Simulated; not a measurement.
# FeO3Ba, PBE: a self-consistent calculation at fixed positions

Program: an electronic-structure code (development build), plane waves with its own PAW datasets. The cell is strained, with displaced atoms. It was generated, and needn't be a real material.

## Input

Lengths are in Å, energies in eV and positions fractional. Keys for the starting density, mixing and convergence are left out.

```yaml
crystal:
  lattice:
    - [4.110093, -0.000729, -0.001537]
    - [-0.000729, 4.099137, 0.01222]
    - [-0.001537, 0.01222, 4.131522]
  atoms:
    - { symbol: Fe, position: [0.49347, 0.493213, 0.502658] }
    - { symbol: O, position: [0.501194, 0.509503, 0.990201] }
    - { symbol: O, position: [0.99655, 0.50047, 0.492756] }
    - { symbol: O, position: [0.50256, 0.006487, 0.500911] }
    - { symbol: Ba, position: [0.00325, 0.015436, 0.996832] }
kpoints:
  mp_grid: { grid: [5, 5, 4], shift: [0.0, 0.5, 0.0] }
magnetization:
  spin_polarized: false
scf:
  occupations: { method: gaussian, width: 0.0225 }
  lower_state_search: "off"
hamiltonian:
  pseudopotentials: { kind: paw }
  xc: pbe
basis:
  ecutwfc: 420
```

## Result

- Free energy: -12132.7749 eV per cell, -2426.5550 eV per atom (its zero depends on the PAW datasets)
- Energy extrapolated to zero smearing: -12132.7736 eV per cell
- Valence electrons: 44
- k-points at the start of the run: 51
- Spin: not polarised

Electrons near each atom are the smooth valence density's integral over a sphere (radii in Å: Fe 1.40, O 0.95, Ba 1.40). The spheres may overlap, only waves up to 11 Å⁻¹ are summed, and the values aren't ionic charges.

| Atom | Electrons |
|---|---|
| Fe 1 | 15.75 |
| O 2 | 5.53 |
| O 3 | 5.53 |
| O 4 | 5.54 |
| Ba 5 | 7.37 |

Long-wave Fourier components of the smooth valence density, as the integral over the cell of the density times exp(-iG·r), in electrons:

| h k l | d, Å | Re | Im |
|---|---|---|---|
| 0 0 1 | 4.131 | -12.7 | 0.44 |
| 1 0 0 | 4.110 | -12.7 | -0.41 |
| 0 1 0 | 4.099 | -12.7 | -0.97 |
| 0 1 1 | 2.918 | 9.90 | 0.42 |
| 1 0 -1 | 2.915 | 9.89 | 0.88 |
| 1 0 1 | 2.913 | 9.90 | -0.37 |
| 1 -1 0 | 2.903 | 9.85 | 0.23 |
| 1 1 0 | 2.902 | 9.79 | 0.43 |
| 0 1 -1 | 2.901 | 9.84 | 0.77 |
| 1 -1 -1 | 2.381 | 3.32 | -0.04 |
| 1 1 1 | 2.379 | 3.32 | -0.86 |
| 1 1 -1 | 2.370 | 3.28 | -2.02 |
| 1 -1 1 | 2.370 | 3.24 | 1.12 |
| 0 0 2 | 2.066 | 19.0 | 0.38 |

This state isn't known to be the ground state. Spin polarisation was switched off, and a magnetic state may lie much lower.
